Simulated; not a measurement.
# NaClMo, PBE: a self-consistent calculation at fixed positions

Program: an electronic-structure code (development build), plane waves with its own PAW datasets. The system is an isolated atom, molecule or cluster in a periodic box.

## Input

Lengths are in Å, energies in eV and positions fractional. Keys for the starting density, mixing and convergence are left out.

```yaml
crystal:
  lattice:
    - [15.113241, 0.0, 0.0]
    - [0.0, 11.658988, 0.0]
    - [0.0, 0.0, 13.679419]
  atoms:
    - { symbol: Na, position: [0.367971293, 0.523008424, 0.593459407] }
    - { symbol: Cl, position: [0.512472134, 0.501862059, 0.494833793] }
    - { symbol: Mo, position: [0.632028707, 0.476991576, 0.406540593], spin: -0.52 }
kpoints:
  mp_grid: { grid: [1, 1, 1], shift: [0.0, 0.0, 0.0] }
magnetization:
  spin_polarized: true
scf:
  occupations: { method: fermi_dirac }
  lower_state_search: "off"
hamiltonian:
  pseudopotentials: { kind: paw }
  xc: pbe
basis:
  ecutwfc: 420
```

## Result

- Free energy: -7517.4583 eV per cell, -2505.8194 eV per atom (its zero depends on the PAW datasets)
- Valence electrons: 30
- Spin: collinear
- Total spin moment of the cell: about -6.0 μB

Electrons near each atom are the smooth valence density's integral over a sphere (radii in Å: Na 1.40, Cl 1.28, Mo 1.40). The spheres may overlap, only waves up to 11 Å⁻¹ are summed, and the values aren't ionic charges. The spin moments are the program's own, from other spheres that don't overlap.

| Atom | Electrons | Spin moment, μB |
|---|---|---|
| Na 1 | 8.19 | -0.07 |
| Cl 2 | 6.37 | -0.06 |
| Mo 3 | 12.44 | -2.57 |

Long-wave Fourier components of the smooth valence density, as its integral over the cell times exp(-iG·r), in electrons:

| h k l | d, Å | Re | Im |
|---|---|---|---|
| 1 0 0 | 15.113 | -22.0 | 4.24 |
| 0 0 1 | 13.679 | -25.3 | -2.97 |
| 0 1 0 | 11.659 | -28.5 | -0.61 |
| 1 0 1 | 10.142 | 27.7 | -1.44 |
| 1 0 -1 | 10.142 | 10.0 | -5.40 |
| 1 1 0 | 9.231 | 23.2 | -3.51 |
| 1 -1 0 | 9.231 | 18.6 | -4.25 |
| 0 1 1 | 8.873 | 22.4 | 3.17 |
| 0 1 -1 | 8.873 | 25.8 | -2.24 |
| 1 1 1 | 7.652 | -27.1 | 0.79 |
| 1 1 -1 | 7.652 | -12.5 | 4.92 |
| 1 -1 1 | 7.652 | -25.7 | 1.85 |
| 1 -1 -1 | 7.652 | -6.60 | 4.96 |
| 2 0 0 | 7.557 | 4.53 | -5.29 |

This state isn't known to be the ground state.
